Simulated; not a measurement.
# Ta2O7K2Sr, PBE: a self-consistent calculation at fixed positions

Program: an electronic-structure code (development build), plane waves with its own PAW datasets. The cell matches entry 7221278 of the Crystallography Open Database, at 0.997 times its volume per atom.

## Input

Lengths are in Å, energies in eV and positions fractional. Keys for the starting density, mixing and convergence are left out.

```yaml
crystal:
  lattice:
    - [0.0, 3.98175, 0.0]
    - [3.98175, 0.0, 0.0]
    - [1.990875, 1.990875, -10.881432]
  atoms:
    - { symbol: Ta, position: [0.40372, 0.40372, 0.19256] }
    - { symbol: Ta, position: [0.59628, 0.59628, 0.80744] }
    - { symbol: O, position: [0.6798, 0.6798, 0.6404] }
    - { symbol: O, position: [0.3202, 0.3202, 0.3596] }
    - { symbol: O, position: [0.5, 0.5, 0.0] }
    - { symbol: O, position: [0.0862, 0.5862, 0.8276] }
    - { symbol: O, position: [0.5862, 0.0862, 0.8276] }
    - { symbol: O, position: [0.9138, 0.4138, 0.1724] }
    - { symbol: O, position: [0.4138, 0.9138, 0.1724] }
    - { symbol: K, position: [0.1934, 0.1934, 0.6132] }
    - { symbol: K, position: [0.8066, 0.8066, 0.3868] }
    - { symbol: Sr, position: [0.0, 0.0, 0.0] }
kpoints:
  mp_grid: { grid: [5, 5, 2], shift: [0.5, 0.5, 0.5] }
magnetization:
  spin_polarized: false
scf:
  occupations: { method: fermi_dirac }
  lower_state_search: "off"
hamiltonian:
  pseudopotentials: { kind: paw }
  xc: pbe
basis:
  ecutwfc: 420
```

## Result

- Free energy: -30471.8347 eV per cell, -2539.3196 eV per atom (its zero depends on the PAW datasets)
- Energy extrapolated to zero smearing: -30471.8347 eV per cell
- Valence electrons: 96
- k-points at the start of the run: 15
- Spin: not polarised

Electrons near each atom are the smooth valence density's integral over a sphere (radii in Å: Ta 1.40, O 0.95, K 1.40, Sr 1.40). The spheres may overlap, only waves up to 11 Å⁻¹ are summed, and the values aren't ionic charges.

| Atom | Electrons |
|---|---|
| Ta 1 | 12.07 |
| Ta 2 | 12.07 |
| O 3 | 5.76 |
| O 4 | 5.76 |
| O 5 | 5.76 |
| O 6 | 5.79 |
| O 7 | 5.79 |
| O 8 | 5.79 |
| O 9 | 5.79 |
| K 10 | 7.87 |
| K 11 | 7.87 |
| Sr 12 | 8.05 |

Long-wave Fourier components of the smooth valence density, as its integral over the cell times exp(-iG·r), in electrons:

| h k l | d, Å | Re | Im |
|---|---|---|---|
| 0 0 1 | 10.881 | 14.5 | 0.00 |
| 0 0 2 | 5.441 | -14.6 | 0.00 |
| 0 1 0 | 3.917 | -12.8 | 0.00 |
| 0 1 1 | 3.917 | -12.8 | 0.00 |
| 1 0 0 | 3.917 | -12.8 | 0.00 |
| 1 0 1 | 3.917 | -12.8 | 0.00 |
| 0 0 3 | 3.627 | -7.51 | 0.00 |
| 0 1 2 | 3.490 | 3.75 | 0.00 |
| 0 1 -1 | 3.490 | 3.75 | 0.00 |
| 1 0 2 | 3.490 | 3.75 | 0.00 |
| 1 0 -1 | 3.490 | 3.75 | 0.00 |
| 0 1 3 | 2.938 | 14.9 | 0.00 |
| 0 1 -2 | 2.938 | 14.9 | 0.00 |
| 1 0 3 | 2.938 | 14.9 | 0.00 |

This state isn't known to be the ground state.
